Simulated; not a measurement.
# Sb2Te2I2, r2SCAN: a self-consistent calculation at fixed positions

Program: an electronic-structure code (development build), plane waves with its own PAW datasets. The cell is strained, with displaced atoms. It was generated, and needn't be a real material.

## Input

Lengths are in Å, energies in eV and positions fractional. Keys for the starting density, mixing and convergence are left out.

```yaml
crystal:
  lattice:
    - [7.626935, 0.038441, -0.160138]
    - [0.359321, 5.715838, 3.972793]
    - [-1.275346, -0.969512, 3.992118]
  atoms:
    - { symbol: Sb, position: [0.760241, 0.51928, 0.617709] }
    - { symbol: Sb, position: [0.25224, 0.474041, 0.395123] }
    - { symbol: Te, position: [0.103781, 0.260811, 0.940871] }
    - { symbol: Te, position: [0.906044, 0.747263, 0.079327] }
    - { symbol: I, position: [0.630078, 0.206212, 0.2312] }
    - { symbol: I, position: [0.349268, 0.805173, 0.767993] }
kpoints:
  mp_grid: { grid: [3, 3, 5], shift: [0.0, 0.0, 0.5] }
magnetization:
  spin_polarized: false
scf:
  occupations: { method: fermi_dirac, width: 0.0414 }
  lower_state_search: "off"
hamiltonian:
  pseudopotentials: { kind: paw }
  xc: r2scan
basis:
  ecutwfc: 500
```

## Result

- Free energy: -42045.2152 eV per cell, -7007.5359 eV per atom (its zero depends on the PAW datasets)
- Energy extrapolated to zero smearing: -42045.2152 eV per cell
- Valence electrons: 96
- k-points at the start of the run: 23
- Spin: not polarised

Electrons near each atom are the smooth valence density's integral over a sphere (radii in Å: Sb 1.40, Te 1.40, I 1.40). The spheres may overlap, only waves up to 11 Å⁻¹ are summed, and the values aren't ionic charges.

| Atom | Electrons |
|---|---|
| Sb 1 | 12.95 |
| Sb 2 | 12.94 |
| Te 3 | 14.14 |
| Te 4 | 14.09 |
| I 5 | 15.08 |
| I 6 | 15.07 |

Long-wave Fourier components of the smooth valence density, as its integral over the cell times exp(-iG·r), in electrons:

| h k l | d, Å | Re | Im |
|---|---|---|---|
| 1 0 0 | 7.136 | 4.44 | -2.00 |
| 0 1 0 | 6.492 | -17.7 | -0.81 |
| 1 1 0 | 5.253 | -4.83 | 1.42 |
| 1 -1 0 | 4.450 | -8.33 | -2.69 |
| 1 0 -1 | 3.988 | 3.83 | -0.91 |
| 0 1 1 | 3.967 | 0.43 | -0.32 |
| 1 -1 -1 | 3.939 | 10.2 | 2.06 |
| 0 0 1 | 3.804 | 7.13 | -0.62 |
| 2 0 0 | 3.568 | -17.3 | 0.53 |
| 2 1 0 | 3.371 | -22.9 | -1.44 |
| 0 2 0 | 3.246 | -19.3 | 3.01 |
| 2 0 -1 | 3.229 | 33.0 | 2.04 |
| 1 2 0 | 3.158 | 11.3 | 1.08 |
| 1 1 1 | 3.132 | 28.3 | 0.29 |

This state isn't known to be the ground state.
